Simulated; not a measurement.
# Ni4Ga3Si, PBE: a self-consistent calculation at fixed positions

Program: an electronic-structure code (development build), plane waves with its own PAW datasets. The cell is a crystal's, with a point defect. It was generated, and needn't be a real material.

## Input

Lengths are in Å, energies in eV and positions fractional. Keys for the starting density, mixing and convergence are left out.

```yaml
crystal:
  lattice:
    - [2.798419, -0.04355, -2.920413]
    - [0.009485, 5.685098, 0.096585]
    - [2.77763, 0.053035, 2.899625]
  atoms:
    - { symbol: Ni, position: [0.003844, 0.247616, 0.493838] }
    - { symbol: Ni, position: [0.000879, 0.764386, 0.505198] }
    - { symbol: Ni, position: [0.506539, 0.249979, 0.004768] }
    - { symbol: Ni, position: [0.496236, 0.746055, 0.008095] }
    - { symbol: Ga, position: [0.995945, 0.004375, 0.998691] }
    - { symbol: Si, position: [0.995202, 0.503303, 0.001909] }
    - { symbol: Ga, position: [0.508487, 0.002969, 0.492805] }
    - { symbol: Ga, position: [0.491563, 0.50186, 0.491968] }
kpoints:
  mp_grid: { grid: [5, 3, 5], shift: [0.0, 0.5, 0.0] }
magnetization:
  spin_polarized: false
scf:
  occupations: { method: fermi_dirac }
  lower_state_search: "off"
hamiltonian:
  pseudopotentials: { kind: paw }
  xc: pbe
basis:
  ecutwfc: 420
```

## Result

- Free energy: -35346.2062 eV per cell, -4418.2758 eV per atom (its zero depends on the PAW datasets)
- Energy extrapolated to zero smearing: -35346.1483 eV per cell
- Valence electrons: 115
- k-points at the start of the run: 38
- Spin: not polarised

Electrons near each atom are the smooth valence density's integral over a sphere (radii in Å: Ni 1.38, Ga 1.40, Si 1.40). The spheres may overlap, only waves up to 11 Å⁻¹ are summed, and the values aren't ionic charges.

| Atom | Electrons |
|---|---|
| Ni 1 | 18.04 |
| Ni 2 | 18.02 |
| Ni 3 | 18.03 |
| Ni 4 | 18.02 |
| Ga 5 | 12.51 |
| Si 6 | 3.62 |
| Ga 7 | 12.53 |
| Ga 8 | 12.48 |

Long-wave Fourier components of the smooth valence density, as its integral over the cell times exp(-iG·r), in electrons:

| h k l | d, Å | Re | Im |
|---|---|---|---|
| 0 1 0 | 5.683 | 10.1 | -0.41 |
| 1 0 0 | 4.040 | -8.42 | 0.14 |
| 0 0 1 | 4.011 | -8.43 | -2.27 |
| 1 -1 0 | 3.326 | 9.37 | 1.44 |
| 0 1 1 | 3.317 | 5.59 | 0.07 |
| 1 1 0 | 3.261 | 10.7 | 0.99 |
| 0 1 -1 | 3.238 | 7.02 | -0.33 |
| 1 0 -1 | 2.909 | -26.0 | -1.04 |
| 0 2 0 | 2.841 | -25.6 | 0.27 |
| 1 0 1 | 2.788 | -25.7 | 2.77 |
| 1 -1 -1 | 2.625 | 4.43 | -0.53 |
| 1 1 -1 | 2.555 | 8.84 | -0.92 |
| 1 1 1 | 2.506 | 6.56 | -0.85 |
| 1 -1 1 | 2.499 | 6.78 | -0.38 |

This state isn't known to be the ground state.
